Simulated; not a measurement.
# Al4Ni4, RPBE +U: a self-consistent calculation at fixed positions

Program: an electronic-structure code (development build), plane waves with its own PAW datasets. The cell is strained, with displaced atoms. It was generated, and needn't be a real material.

## Input

Lengths are in Å, energies in eV and positions fractional. Keys for the starting density, mixing and convergence are left out.

```yaml
crystal:
  lattice:
    - [2.858094, -0.053818, -2.831989]
    - [-0.054193, 5.766115, 0.053443]
    - [2.901325, -0.000375, 2.875221]
  atoms:
    - { symbol: Al, position: [0.003255, 0.020339, 0.954915] }
    - { symbol: Al, position: [0.020537, 0.495028, 0.897124] }
    - { symbol: Al, position: [0.520236, 0.045724, 0.605124] }
    - { symbol: Al, position: [0.499377, 0.512631, 0.453661] }
    - { symbol: Ni, position: [0.025306, 0.253063, 0.568485] }
    - { symbol: Ni, position: [0.026697, 0.699586, 0.494156] }
    - { symbol: Ni, position: [0.436901, 0.207168, 0.024463] }
    - { symbol: Ni, position: [0.46302, 0.795376, 0.989276] }
kpoints:
  mp_grid: { grid: [5, 3, 5], shift: [0.0, 0.0, 0.0] }
magnetization:
  spin_polarized: false
scf:
  occupations: { method: tetrahedron }
  lower_state_search: "off"
hamiltonian:
  pseudopotentials: { kind: paw }
  xc: rpbe
  hubbard: { projectors: atomic, sites: [{ species: Ni, l: d, u_eff: 2.09 }] }
basis:
  ecutwfc: 420
```

## Result

- Free energy: -25537.0619 eV per cell, -3192.1327 eV per atom (its zero depends on the PAW datasets)
- Valence electrons: 84
- k-points at the start of the run: 38
- Spin: not polarised

Electrons near each atom are the smooth valence density's integral over a sphere (radii in Å: Al 1.40, Ni 1.38). The spheres may overlap, only waves up to 11 Å⁻¹ are summed, and the values aren't ionic charges.

| Atom | Electrons |
|---|---|
| Al 1 | 3.24 |
| Al 2 | 3.33 |
| Al 3 | 3.24 |
| Al 4 | 2.60 |
| Ni 5 | 18.50 |
| Ni 6 | 18.15 |
| Ni 7 | 18.42 |
| Ni 8 | 18.12 |

Eigenvalues of the Hubbard occupation matrices (for one spin):

- Ni 5 3d: 0.92 0.93 0.94 0.94 0.96
- Ni 6 3d: 0.92 0.92 0.94 0.94 0.95
- Ni 7 3d: 0.92 0.93 0.94 0.95 0.95
- Ni 8 3d: 0.91 0.92 0.94 0.94 0.94

Long-wave Fourier components of the smooth valence density, as its integral over the cell times exp(-iG·r), in electrons:

| h k l | d, Å | Re | Im |
|---|---|---|---|
| 0 1 0 | 5.765 | 3.53 | -1.63 |
| 0 0 1 | 4.085 | 1.23 | 6.25 |
| 1 0 0 | 4.022 | 1.21 | -14.6 |
| 1 -1 0 | 3.341 | -10.0 | -0.07 |
| 0 1 -1 | 3.333 | 9.24 | -0.75 |
| 0 1 1 | 3.333 | 16.6 | -0.34 |
| 1 1 0 | 3.258 | -14.2 | -2.76 |
| 0 2 0 | 2.882 | -45.3 | -7.60 |
| 1 0 1 | 2.879 | -48.8 | 2.19 |
| 1 0 -1 | 2.853 | -49.1 | -10.5 |
| 1 -1 1 | 2.595 | -8.68 | -1.65 |
| 1 -1 -1 | 2.576 | 7.99 | -1.57 |
| 1 1 1 | 2.556 | 3.45 | -4.05 |
| 1 1 -1 | 2.538 | -12.3 | -4.00 |

This state isn't known to be the ground state.
